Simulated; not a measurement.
# Ge2O10Na2Li2, PBE: a self-consistent calculation at fixed positions

Program: an electronic-structure code (development build), plane waves with its own PAW datasets. The cell is a known structure type with other elements put in, then strained and with its atoms displaced. It was generated, and needn't be a real material.

## Input

Lengths are in Å, energies in eV and positions fractional. Keys for the starting density, mixing and convergence are left out.

```yaml
crystal:
  lattice:
    - [3.1898, 4.208859, -0.001346]
    - [3.16413, -4.189443, 0.000922]
    - [2.845326, 0.010368, -6.217124]
  atoms:
    - { symbol: Ge, position: [0.323982, 0.689331, 0.742726] }
    - { symbol: Ge, position: [0.6935, 0.301482, 0.252666] }
    - { symbol: O, position: [0.635192, 0.769245, 0.577985] }
    - { symbol: O, position: [0.224198, 0.372812, 0.917702] }
    - { symbol: O, position: [0.372387, 0.250836, 0.408741] }
    - { symbol: O, position: [0.760704, 0.622616, 0.088764] }
    - { symbol: Na, position: [0.335564, 0.669362, 0.244634] }
    - { symbol: Na, position: [0.659592, 0.320741, 0.755369] }
    - { symbol: Li, position: [0.999251, 0.99882, 0.000981] }
    - { symbol: Li, position: [0.997905, 0.002392, 0.506148] }
    - { symbol: O, position: [0.305914, 0.921285, 0.873777] }
    - { symbol: O, position: [0.083707, 0.692028, 0.615545] }
    - { symbol: O, position: [0.691159, 0.089971, 0.123388] }
    - { symbol: O, position: [0.901298, 0.319666, 0.392506] }
    - { symbol: O, position: [0.088388, 0.922929, 0.25616] }
    - { symbol: O, position: [0.928689, 0.070562, 0.745795] }
kpoints:
  mp_grid: { grid: [4, 4, 3], shift: [0.0, 0.0, 0.0] }
magnetization:
  spin_polarized: false
scf:
  occupations: { method: fermi_dirac }
  lower_state_search: "off"
hamiltonian:
  pseudopotentials: { kind: paw }
  xc: pbe
basis:
  ecutwfc: 420
```

## Result

- Free energy: -17628.1619 eV per cell, -1101.7601 eV per atom (its zero depends on the PAW datasets)
- Energy extrapolated to zero smearing: -17627.7912 eV per cell
- Valence electrons: 112
- k-points at the start of the run: 26
- Spin: not polarised

Electrons near each atom are the smooth valence density's integral over a sphere (radii in Å: Ge 1.40, O 0.95, Na 1.40, Li 1.40). The spheres may overlap, only waves up to 11 Å⁻¹ are summed, and the values aren't ionic charges.

| Atom | Electrons |
|---|---|
| Ge 1 | 16.33 |
| Ge 2 | 16.79 |
| O 3 | 5.73 |
| O 4 | 5.69 |
| O 5 | 5.64 |
| O 6 | 5.65 |
| Na 7 | 8.59 |
| Na 8 | 8.54 |
| Li 9 | 5.15 |
| Li 10 | 5.53 |
| O 11 | 5.65 |
| O 12 | 5.61 |
| O 13 | 5.79 |
| O 14 | 5.71 |
| O 15 | 5.27 |
| O 16 | 5.29 |

Long-wave Fourier components of the smooth valence density, as its integral over the cell times exp(-iG·r), in electrons:

| h k l | d, Å | Re | Im |
|---|---|---|---|
| 0 0 1 | 6.217 | -1.24 | -0.26 |
| 1 0 0 | 4.772 | -4.07 | 0.60 |
| 0 1 0 | 4.748 | -2.68 | -0.62 |
| 1 0 1 | 4.633 | 12.5 | -0.48 |
| 0 1 1 | 4.609 | -12.3 | -0.06 |
| 1 -1 0 | 4.199 | -16.3 | 0.55 |
| 1 -1 1 | 3.481 | -9.10 | 1.20 |
| 1 -1 -1 | 3.479 | 9.40 | -1.50 |
| 1 0 -1 | 3.279 | -15.1 | -0.41 |
| 0 1 -1 | 3.272 | 14.7 | -1.54 |
| 1 1 1 | 3.172 | -0.26 | -0.67 |
| 1 0 2 | 3.146 | 25.8 | 0.83 |
| 0 1 2 | 3.138 | 24.5 | -0.14 |
| 0 0 2 | 3.108 | -27.6 | -0.53 |

This state isn't known to be the ground state.
